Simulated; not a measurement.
# SeTm, a composed functional: a self-consistent calculation at fixed positions

Program: an electronic-structure code (development build), plane waves with its own PAW datasets. The cell is a known structure type with other elements put in, at an estimated volume. It was generated, and needn't be a real material.

## Input

Lengths are in Å, energies in eV and positions fractional. Keys for the starting density, mixing and convergence are left out.

```yaml
crystal:
  lattice:
    - [0.0, 2.859139, 2.859139]
    - [2.859139, 0.0, 2.859139]
    - [2.859139, 2.859139, 0.0]
  atoms:
    - { symbol: Se, position: [0.5, 0.5, 0.5] }
    - { symbol: Tm, position: [0.0, 0.0, 0.0], spin: 2.0 }
kpoints:
  mp_grid: { grid: [3, 3, 3], shift: [0, 0, 0] }
magnetization:
  spin_polarized: true
scf:
  occupations: { method: fermi_dirac }
hamiltonian:
  pseudopotentials: { kind: paw }
  xc:
    exchange: pbe
    correlation: pbe
    exx: [{ coeff: 0.367, omega: 0.573 }, { coeff: 0.072 }]
basis:
  ecutwfc: 420
```

## Result

The hybrid ran on the mesh above. Its free energy and density were then corrected to a 5×5×5 mesh, by adding the change that a PBE run showed between the two meshes.

- Free energy: -18384.8798 eV per cell, -9192.4399 eV per atom (its zero depends on the PAW datasets)
- Valence electrons: 39
- Spin: collinear
- Total spin moment of the cell: about 1.1 μB

Electrons near each atom are the smooth valence density's integral over a sphere (radii in Å: Se 1.40, Tm 1.40). The spheres may overlap, only waves up to 11 Å⁻¹ are summed, and the values aren't ionic charges. The spin moments are the program's own, from other spheres that don't overlap.

| Atom | Electrons | Spin moment, μB |
|---|---|---|
| Se 1 | 15.22 | 0.00 |
| Tm 2 | 20.87 | 1.48 |

Long-wave Fourier components of the smooth valence density, as its integral over the cell times exp(-iG·r), in electrons:

| h k l | d, Å | Re | Im |
|---|---|---|---|
| 0 0 1 | 3.301 | 5.01 | 0.00 |
| 0 1 0 | 3.301 | 5.01 | 0.00 |
| 1 0 0 | 3.301 | 5.01 | 0.00 |
| 1 1 1 | 3.301 | 5.01 | 0.00 |
| 0 1 1 | 2.859 | 25.9 | 0.00 |
| 1 0 1 | 2.859 | 25.9 | 0.00 |
| 1 1 0 | 2.859 | 25.9 | 0.00 |
| 0 1 -1 | 2.022 | 19.7 | 0.00 |
| 1 0 -1 | 2.022 | 19.6 | 0.00 |
| 1 1 2 | 2.022 | 19.6 | 0.00 |
| 1 2 1 | 2.022 | 19.6 | 0.00 |
| 1 -1 0 | 2.022 | 19.7 | 0.00 |
| 2 1 1 | 2.022 | 19.7 | 0.00 |
| 0 1 2 | 1.724 | 3.36 | 0.00 |

This state isn't known to be the ground state. An open f shell has many self-consistent states, and a run often ends in a higher one.
